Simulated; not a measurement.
# O6B2Sc2, PBE: a self-consistent calculation at fixed positions

Program: an electronic-structure code (development build), plane waves with its own PAW datasets. The cell is strained, with displaced atoms. It was generated, and needn't be a real material.

## Input

Lengths are in Å, energies in eV and positions fractional. Keys for the starting density, mixing and convergence are left out.

```yaml
crystal:
  lattice:
    - [4.736502, 0.057264, 0.109434]
    - [-2.318659, 4.143167, -0.038285]
    - [-2.234465, 1.382298, 5.262737]
  atoms:
    - { symbol: O, position: [0.95792, 0.74901, 0.752161] }
    - { symbol: O, position: [0.229129, 0.454098, 0.768659] }
    - { symbol: O, position: [0.516076, 0.043445, 0.744916] }
    - { symbol: O, position: [0.042124, 0.248206, 0.259] }
    - { symbol: O, position: [0.748734, 0.539989, 0.247104] }
    - { symbol: O, position: [0.469824, 0.968902, 0.239324] }
    - { symbol: B, position: [0.247481, 0.771932, 0.741698] }
    - { symbol: B, position: [0.743054, 0.224359, 0.252129] }
    - { symbol: Sc, position: [0.021179, 0.020926, 0.994431] }
    - { symbol: Sc, position: [0.498167, 0.497287, 0.495591] }
kpoints:
  mp_grid: { grid: [5, 5, 4], shift: [0.5, 0.0, 0.5] }
magnetization:
  spin_polarized: false
scf:
  occupations: { method: fermi_dirac }
  lower_state_search: "off"
hamiltonian:
  pseudopotentials: { kind: paw }
  xc: pbe
basis:
  ecutwfc: 420
```

## Result

- Free energy: -8002.4920 eV per cell, -800.2492 eV per atom (its zero depends on the PAW datasets)
- Energy extrapolated to zero smearing: -8002.4920 eV per cell
- Valence electrons: 64
- k-points at the start of the run: 50
- Spin: not polarised

Electrons near each atom are the smooth valence density's integral over a sphere (radii in Å: O 0.95, B 1.15, Sc 1.40). The spheres may overlap, only waves up to 11 Å⁻¹ are summed, and the values aren't ionic charges.

| Atom | Electrons |
|---|---|
| O 1 | 5.93 |
| O 2 | 5.89 |
| O 3 | 5.95 |
| O 4 | 5.92 |
| O 5 | 5.82 |
| O 6 | 5.98 |
| B 7 | 5.62 |
| B 8 | 5.51 |
| Sc 9 | 9.80 |
| Sc 10 | 9.68 |

Long-wave Fourier components of the smooth valence density, as the integral over the cell of the density times exp(-iG·r), in electrons:

| h k l | d, Å | Re | Im |
|---|---|---|---|
| 0 0 1 | 5.308 | 0.59 | 0.03 |
| 1 0 0 | 4.066 | 0.32 | -1.52 |
| 0 1 0 | 4.028 | 0.51 | -1.72 |
| 1 -1 -1 | 3.914 | -1.25 | 0.72 |
| 0 1 1 | 3.705 | 5.84 | -0.20 |
| 1 -1 0 | 3.680 | 6.22 | -0.89 |
| 1 0 -1 | 3.623 | 5.00 | -2.49 |
| 1 0 1 | 2.939 | 19.5 | -0.13 |
| 0 1 -1 | 2.870 | 18.0 | -0.70 |
| 1 -1 -2 | 2.798 | 19.8 | -1.18 |
| 0 0 2 | 2.654 | -15.6 | 1.22 |
| 1 -1 1 | 2.553 | 0.89 | -0.17 |
| 0 1 2 | 2.540 | 0.29 | -1.89 |
| 1 0 -2 | 2.477 | -1.31 | -2.05 |

This state isn't known to be the ground state.
